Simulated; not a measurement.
# O3Se3Gd, PBE: a self-consistent calculation at fixed positions

Program: an electronic-structure code (development build), plane waves with its own PAW datasets. The system is an isolated atom, molecule or cluster in a periodic box.

## Input

Lengths are in Å, energies in eV and positions fractional. Keys for the starting density, mixing and convergence are left out.

```yaml
crystal:
  lattice:
    - [13.667584, 0.0, 0.0]
    - [0.0, 13.667584, 0.0]
    - [0.0, 0.0, 13.667584]
  atoms:
    - { symbol: O, position: [0.432085055, 0.359952145, 0.570739963] }
    - { symbol: Se, position: [0.558858009, 0.5, 0.721241021] }
    - { symbol: O, position: [0.338947289, 0.5, 0.450288078] }
    - { symbol: Se, position: [0.677284637, 0.359952145, 0.476126538] }
    - { symbol: Gd, position: [0.5, 0.5, 0.5], spin: 7 }
    - { symbol: O, position: [0.432085055, 0.640047855, 0.570739963] }
    - { symbol: Se, position: [0.677284637, 0.640047855, 0.476126538] }
kpoints:
  mp_grid: { grid: [1, 1, 1], shift: [0.0, 0.0, 0.0] }
magnetization:
  spin_polarized: true
scf:
  occupations: { method: fermi_dirac }
hamiltonian:
  pseudopotentials: { kind: paw }
  xc: pbe
basis:
  ecutwfc: 420
```

## Result

- Free energy: -27429.5416 eV per cell, -3918.5059 eV per atom (its zero depends on the PAW datasets)
- Energy extrapolated to zero smearing: -27429.4526 eV per cell
- Valence electrons: 84
- k-points at the start of the run: 1
- Spin: collinear
- Total spin moment of the cell: about -2.0 μB

Electrons near each atom are the smooth valence density's integral over a sphere (radii in Å: O 0.95, Se 1.40, Gd 1.40). The spheres may overlap, only waves up to 11 Å⁻¹ are summed, and the values aren't ionic charges. The spin moments are the program's own, from other spheres that don't overlap.

| Atom | Electrons | Spin moment, μB |
|---|---|---|
| O 1 | 5.23 | -1.21 |
| Se 2 | 14.49 | -1.43 |
| O 3 | 5.24 | -1.19 |
| Se 4 | 14.54 | -1.28 |
| Gd 5 | 15.68 | 6.82 |
| O 6 | 5.23 | -1.21 |
| Se 7 | 14.54 | -1.28 |

Long-wave Fourier components of the smooth valence density, as its integral over the cell times exp(-iG·r), in electrons:

| h k l | d, Å | Re | Im |
|---|---|---|---|
| 0 0 1 | 13.668 | -67.5 | 14.1 |
| 0 1 0 | 13.668 | -66.2 | 0.00 |
| 1 0 0 | 13.668 | -59.5 | 23.5 |
| 0 1 1 | 9.664 | 51.0 | -13.6 |
| 0 1 -1 | 9.664 | 51.0 | 13.6 |
| 1 0 1 | 9.664 | 44.4 | -34.6 |
| 1 0 -1 | 9.664 | 45.9 | -3.05 |
| 1 1 0 | 9.664 | 49.2 | -14.8 |
| 1 -1 0 | 9.664 | 49.2 | -14.8 |
| 1 1 1 | 7.891 | -32.9 | 24.8 |
| 1 1 -1 | 7.891 | -38.8 | -4.07 |
| 1 -1 1 | 7.891 | -32.9 | 24.8 |
| 1 -1 -1 | 7.891 | -38.8 | -4.07 |
| 0 0 2 | 6.834 | 41.9 | -2.28 |

This state isn't known to be the ground state.
